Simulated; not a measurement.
# ReK2Ge6, a composed functional: a self-consistent calculation at fixed positions

Program: an electronic-structure code (development build), plane waves with its own PAW datasets. The cell is a known structure type with other elements put in, at an estimated volume. It was generated, and needn't be a real material.

## Input

Lengths are in Å, energies in eV and positions fractional. Keys for the starting density, mixing and convergence are left out.

```yaml
crystal:
  lattice:
    - [0.0, 4.49579089, 4.49579089]
    - [4.49579089, 0.0, 4.49579089]
    - [4.49579089, 4.49579089, 0.0]
  atoms:
    - { symbol: Re, position: [0.0, 0.0, 0.0] }
    - { symbol: K, position: [0.25, 0.25, 0.25] }
    - { symbol: K, position: [0.75, 0.75, 0.75] }
    - { symbol: Ge, position: [0.76, 0.24, 0.24] }
    - { symbol: Ge, position: [0.24, 0.76, 0.24] }
    - { symbol: Ge, position: [0.24, 0.76, 0.76] }
    - { symbol: Ge, position: [0.76, 0.24, 0.76] }
    - { symbol: Ge, position: [0.24, 0.24, 0.76] }
    - { symbol: Ge, position: [0.76, 0.76, 0.24] }
kpoints:
  mp_grid: { grid: [4, 4, 4], shift: [0.0, 0.0, 0.0] }
magnetization:
  spin_polarized: false
scf:
  occupations: { method: fermi_dirac }
  lower_state_search: "off"
hamiltonian:
  pseudopotentials: { kind: paw }
  xc: { exchange: { slater: 0.68, b88: 0.32 }, correlation: pbesol }
basis:
  ecutwfc: 420
```

## Result

- Free energy: -39007.5982 eV per cell, -4334.1776 eV per atom (its zero depends on the PAW datasets)
- Energy extrapolated to zero smearing: -39007.4959 eV per cell
- Valence electrons: 117
- k-points at the start of the run: 8
- Spin: not polarised

Electrons near each atom are the smooth valence density's integral over a sphere (radii in Å: Re 1.40, K 1.40, Ge 1.40). The spheres may overlap, only waves up to 11 Å⁻¹ are summed, and the values aren't ionic charges.

| Atom | Electrons |
|---|---|
| Re 1 | 15.40 |
| K 2 | 8.12 |
| K 3 | 8.12 |
| Ge 4 | 13.18 |
| Ge 5 | 13.18 |
| Ge 6 | 13.18 |
| Ge 7 | 13.18 |
| Ge 8 | 13.18 |
| Ge 9 | 13.18 |

Long-wave Fourier components of the smooth valence density, as its integral over the cell times exp(-iG·r), in electrons:

| h k l | d, Å | Re | Im |
|---|---|---|---|
| 0 0 1 | 5.191 | 16.6 | 0.00 |
| 0 1 0 | 5.191 | 16.6 | 0.00 |
| 1 0 0 | 5.191 | 16.6 | 0.00 |
| 1 1 1 | 5.191 | 16.6 | 0.00 |
| 0 1 1 | 4.496 | 21.5 | 0.00 |
| 1 0 1 | 4.496 | 21.5 | 0.00 |
| 1 1 0 | 4.496 | 21.5 | 0.00 |
| 0 1 -1 | 3.179 | -0.08 | 0.00 |
| 1 0 -1 | 3.179 | -0.08 | 0.00 |
| 1 1 2 | 3.179 | -0.08 | 0.00 |
| 1 2 1 | 3.179 | -0.08 | 0.00 |
| 1 -1 0 | 3.179 | -0.08 | 0.00 |
| 2 1 1 | 3.179 | -0.08 | 0.00 |
| 0 1 2 | 2.711 | 6.35 | 0.00 |

This state isn't known to be the ground state.
